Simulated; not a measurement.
# Ir4Cl4O2, PBE: a self-consistent calculation at fixed positions

Program: an electronic-structure code (development build), plane waves with its own PAW datasets. The cell is a known structure type with other elements put in, then strained and with its atoms displaced. It was generated, and needn't be a real material.

## Input

Lengths are in Å, energies in eV and positions fractional. Keys for the starting density, mixing and convergence are left out.

```yaml
crystal:
  lattice:
    - [-3.823617, 4.813168, -0.044428]
    - [3.817732, -0.049485, 4.886155]
    - [3.785961, 4.783861, -0.024494]
  atoms:
    - { symbol: Ir, position: [0.494837, 0.011016, 0.519388] }
    - { symbol: Ir, position: [0.476159, 0.969376, 0.030336] }
    - { symbol: Ir, position: [0.97051, 0.502888, 0.505288] }
    - { symbol: Ir, position: [0.501605, 0.514842, 0.49955] }
    - { symbol: Cl, position: [0.333843, 0.652658, 0.925793] }
    - { symbol: Cl, position: [0.910223, 0.83396, 0.320721] }
    - { symbol: Cl, position: [0.685841, 0.336207, 0.116263] }
    - { symbol: Cl, position: [0.090476, 0.187175, 0.682858] }
    - { symbol: O, position: [0.634721, 0.244055, 0.609651] }
    - { symbol: O, position: [0.36507, 0.763402, 0.386224] }
kpoints:
  mp_grid: { grid: [4, 4, 4], shift: [0.0, 0.0, 0.0] }
magnetization:
  spin_polarized: false
scf:
  occupations: { method: fermi_dirac }
  lower_state_search: "off"
hamiltonian:
  pseudopotentials: { kind: paw }
  xc: pbe
basis:
  ecutwfc: 420
```

## Result

- Free energy: -53184.0880 eV per cell, -5318.4088 eV per atom (its zero depends on the PAW datasets)
- Energy extrapolated to zero smearing: -53183.9033 eV per cell
- Valence electrons: 108
- k-points at the start of the run: 36
- Spin: not polarised

Electrons near each atom are the smooth valence density's integral over a sphere (radii in Å: Ir 1.40, Cl 1.28, O 0.95). The spheres may overlap, only waves up to 11 Å⁻¹ are summed, and the values aren't ionic charges.

| Atom | Electrons |
|---|---|
| Ir 1 | 16.98 |
| Ir 2 | 16.33 |
| Ir 3 | 16.56 |
| Ir 4 | 16.37 |
| Cl 5 | 6.48 |
| Cl 6 | 6.61 |
| Cl 7 | 6.45 |
| Cl 8 | 6.46 |
| O 9 | 6.08 |
| O 10 | 5.93 |

Long-wave Fourier components of the smooth valence density, as its integral over the cell times exp(-iG·r), in electrons:

| h k l | d, Å | Re | Im |
|---|---|---|---|
| 1 -1 0 | 5.131 | -31.9 | -1.52 |
| 0 0 1 | 5.084 | -31.5 | -1.78 |
| 1 0 0 | 5.072 | -30.4 | 0.45 |
| 0 1 1 | 5.062 | 30.9 | 1.08 |
| 0 1 0 | 4.876 | -0.70 | 2.68 |
| 1 0 1 | 4.798 | 3.11 | -3.05 |
| 1 -1 -1 | 3.805 | 3.06 | 2.77 |
| 1 -1 1 | 3.445 | -4.52 | 5.00 |
| 1 1 1 | 3.396 | 4.40 | -2.35 |
| 1 -2 -1 | 3.007 | 3.54 | 3.20 |
| 2 -1 0 | 2.992 | 22.2 | -2.59 |
| 1 0 -1 | 2.992 | -2.68 | -4.70 |
| 0 1 2 | 2.970 | -21.5 | -1.15 |
| 1 -2 0 | 2.872 | -8.16 | 0.34 |

This state isn't known to be the ground state.
